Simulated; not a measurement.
# Al2LaS3, PBE: a self-consistent calculation at fixed positions

Program: an electronic-structure code (development build), plane waves with its own PAW datasets. The cell is a known structure type with other elements put in, at an estimated volume. It was generated, and needn't be a real material.

## Input

Lengths are in Å, energies in eV and positions fractional. Keys for the starting density, mixing and convergence are left out.

```yaml
crystal:
  lattice:
    - [2.836275, 4.912572, 0.0]
    - [-2.836275, 4.912572, 0.0]
    - [0.0, 0.0, 4.608374]
  atoms:
    - { symbol: Al, position: [0.3333, 0.3334, 0.0] }
    - { symbol: Al, position: [0.6666, 0.6667, 0.0] }
    - { symbol: La, position: [0.0, 0.0, 0.0] }
    - { symbol: S, position: [0.5, 0.5, 0.5] }
    - { symbol: S, position: [0.5, 0.0, 0.5] }
    - { symbol: S, position: [0.0, 0.5, 0.5] }
kpoints:
  mp_grid: { grid: [4, 4, 4], shift: [0.0, 0.0, 0.5] }
magnetization:
  spin_polarized: false
scf:
  occupations: { method: fermi_dirac }
  lower_state_search: "off"
hamiltonian:
  pseudopotentials: { kind: paw }
  xc: pbe
basis:
  ecutwfc: 420
```

## Result

- Free energy: -10031.3349 eV per cell, -1671.8891 eV per atom (its zero depends on the PAW datasets)
- Energy extrapolated to zero smearing: -10031.2613 eV per cell
- Valence electrons: 35
- k-points at the start of the run: 14
- Spin: not polarised

Electrons near each atom are the smooth valence density's integral over a sphere (radii in Å: Al 1.40, La 1.40, S 1.32). The spheres may overlap, only waves up to 11 Å⁻¹ are summed, and the values aren't ionic charges.

| Atom | Electrons |
|---|---|
| Al 1 | 1.86 |
| Al 2 | 1.86 |
| La 3 | 8.17 |
| S 4 | 5.15 |
| S 5 | 5.15 |
| S 6 | 5.15 |

Long-wave Fourier components of the smooth valence density, as its integral over the cell times exp(-iG·r), in electrons:

| h k l | d, Å | Re | Im |
|---|---|---|---|
| 0 1 0 | 4.913 | 1.02 | 0.00 |
| 1 0 0 | 4.913 | 1.02 | 0.00 |
| 1 1 0 | 4.913 | 1.02 | 0.00 |
| 0 0 1 | 4.608 | -2.98 | 0.00 |
| 0 1 1 | 3.361 | 7.14 | 0.00 |
| 0 1 -1 | 3.361 | 7.14 | 0.00 |
| 1 0 1 | 3.361 | 7.14 | 0.00 |
| 1 0 -1 | 3.361 | 7.14 | 0.00 |
| 1 1 1 | 3.361 | 7.14 | 0.00 |
| 1 1 -1 | 3.361 | 7.14 | 0.00 |
| 1 -1 0 | 2.836 | 1.70 | 0.00 |
| 1 2 0 | 2.836 | 1.70 | 0.00 |
| 2 1 0 | 2.836 | 1.70 | 0.00 |
| 0 2 0 | 2.456 | 7.54 | 0.00 |

This state isn't known to be the ground state.
